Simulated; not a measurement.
# Ru3B2Ce, PBEsol: a self-consistent calculation at fixed positions

Program: an electronic-structure code (development build), plane waves with its own PAW datasets. The cell matches entry 1510974 of the Crystallography Open Database, at 1.000 times its volume per atom.

## Input

Lengths are in Å, energies in eV and positions fractional. Keys for the starting density, mixing and convergence are left out.

```yaml
crystal:
  lattice:
    - [5.527, 0.0, 0.0]
    - [-2.7635, 4.78652, 0.0]
    - [0.0, 0.0, 2.991]
  atoms:
    - { symbol: Ru, position: [0.5, 0.0, 0.5] }
    - { symbol: Ru, position: [0.5, 0.5, 0.5] }
    - { symbol: Ru, position: [0.0, 0.5, 0.5] }
    - { symbol: B, position: [0.3333, 0.6667, 0.0] }
    - { symbol: B, position: [0.6666, 0.3333, 0.0] }
    - { symbol: Ce, position: [0.0, 0.0, 0.0] }
kpoints:
  mp_grid: { grid: [4, 4, 6], shift: [0.0, 0.0, 0.0] }
magnetization:
  spin_polarized: false
scf:
  occupations: { method: fermi_dirac }
  lower_state_search: "off"
hamiltonian:
  pseudopotentials: { kind: paw }
  xc: pbesol
basis:
  ecutwfc: 420
```

## Result

- Free energy: -24242.7274 eV per cell, -4040.4546 eV per atom (its zero depends on the PAW datasets)
- Energy extrapolated to zero smearing: -24242.6413 eV per cell
- Valence electrons: 66
- k-points at the start of the run: 28
- Spin: not polarised

Electrons near each atom are the smooth valence density's integral over a sphere (radii in Å: Ru 1.40, B 1.15, Ce 1.40). The spheres may overlap, only waves up to 11 Å⁻¹ are summed, and the values aren't ionic charges.

| Atom | Electrons |
|---|---|
| Ru 1 | 15.54 |
| Ru 2 | 15.54 |
| Ru 3 | 15.54 |
| B 4 | 3.18 |
| B 5 | 3.18 |
| Ce 6 | 9.50 |

Long-wave Fourier components of the smooth valence density, as its integral over the cell times exp(-iG·r), in electrons:

| h k l | d, Å | Re | Im |
|---|---|---|---|
| 1 0 0 | 4.787 | -7.16 | 0.00 |
| 1 -1 0 | 4.787 | -7.16 | 0.00 |
| 0 1 0 | 4.787 | -7.16 | 0.00 |
| 0 0 1 | 2.991 | -21.6 | 0.00 |
| 2 -1 0 | 2.764 | -2.80 | 0.00 |
| 1 1 0 | 2.764 | -2.80 | 0.00 |
| 1 -2 0 | 2.764 | -2.80 | 0.00 |
| 1 0 1 | 2.537 | 10.3 | 0.00 |
| 1 0 -1 | 2.537 | 10.3 | 0.00 |
| 1 -1 1 | 2.537 | 10.3 | 0.00 |
| 1 -1 -1 | 2.537 | 10.3 | 0.00 |
| 0 1 1 | 2.537 | 10.3 | 0.00 |
| 0 1 -1 | 2.537 | 10.3 | 0.00 |
| 2 0 0 | 2.393 | 24.3 | 0.00 |

This state isn't known to be the ground state.
